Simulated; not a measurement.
# Fe4As4Zn2, r2SCAN: a self-consistent calculation at fixed positions

Program: an electronic-structure code (development build), plane waves with its own PAW datasets. The cell is a known structure type with other elements put in, then strained and with its atoms displaced. It was generated, and needn't be a real material.

## Input

Lengths are in Å, energies in eV and positions fractional. Keys for the starting density, mixing and convergence are left out.

```yaml
crystal:
  lattice:
    - [0.131852, -0.225325, 5.303363]
    - [5.613806, -2.899696, 2.905196]
    - [5.585735, 3.101871, -2.635101]
  atoms:
    - { symbol: Fe, position: [0.329284, 0.045676, 0.682168] }
    - { symbol: Fe, position: [0.687865, 0.946422, 0.313925] }
    - { symbol: Fe, position: [0.193053, 0.670905, 0.064593] }
    - { symbol: Fe, position: [0.798986, 0.334884, 0.954113] }
    - { symbol: As, position: [0.310742, 0.791958, 0.408271] }
    - { symbol: As, position: [0.707665, 0.209828, 0.576833] }
    - { symbol: As, position: [0.224396, 0.391314, 0.812126] }
    - { symbol: As, position: [0.793511, 0.583019, 0.183737] }
    - { symbol: Zn, position: [0.241381, 0.513091, 0.475534] }
    - { symbol: Zn, position: [0.762295, 0.49569, 0.50964] }
kpoints:
  mp_grid: { grid: [5, 4, 4], shift: [0.0, 0.0, 0.0] }
magnetization:
  spin_polarized: false
scf:
  occupations: { method: gaussian, width: 0.1391 }
  lower_state_search: "off"
hamiltonian:
  pseudopotentials: { kind: paw }
  xc: r2scan
basis:
  ecutwfc: 500
```

## Result

- Free energy: -44035.2479 eV per cell, -4403.5248 eV per atom (its zero depends on the PAW datasets)
- Energy extrapolated to zero smearing: -44035.1896 eV per cell
- Valence electrons: 148
- k-points at the start of the run: 42
- Spin: not polarised

Electrons near each atom are the smooth valence density's integral over a sphere (radii in Å: Fe 1.40, As 1.40, Zn 1.40). The spheres may overlap, only waves up to 11 Å⁻¹ are summed, and the values aren't ionic charges.

| Atom | Electrons |
|---|---|
| Fe 1 | 15.17 |
| Fe 2 | 15.18 |
| Fe 3 | 15.21 |
| Fe 4 | 15.14 |
| As 5 | 14.77 |
| As 6 | 14.67 |
| As 7 | 14.40 |
| As 8 | 14.39 |
| Zn 9 | 12.88 |
| Zn 10 | 13.09 |

Long-wave Fourier components of the smooth valence density, as its integral over the cell times exp(-iG·r), in electrons:

| h k l | d, Å | Re | Im |
|---|---|---|---|
| 0 1 1 | 5.591 | 25.7 | 1.44 |
| 0 0 1 | 5.203 | -17.6 | -3.60 |
| 0 1 0 | 5.039 | -22.2 | -0.27 |
| 1 1 0 | 4.875 | 1.75 | -1.10 |
| 1 0 -1 | 4.686 | -1.47 | 2.03 |
| 1 1 -1 | 4.069 | -4.88 | 2.47 |
| 1 0 0 | 3.739 | -3.72 | 0.91 |
| 1 2 0 | 3.309 | -8.51 | 1.54 |
| 1 0 -2 | 3.272 | 1.71 | 6.13 |
| 1 1 1 | 3.200 | 4.97 | -1.86 |
| 0 1 2 | 3.187 | -28.0 | -1.83 |
| 1 2 1 | 3.122 | 2.10 | 3.00 |
| 0 2 1 | 3.075 | -24.0 | 0.37 |
| 1 -1 -1 | 3.023 | -5.27 | -5.26 |

This state isn't known to be the ground state.
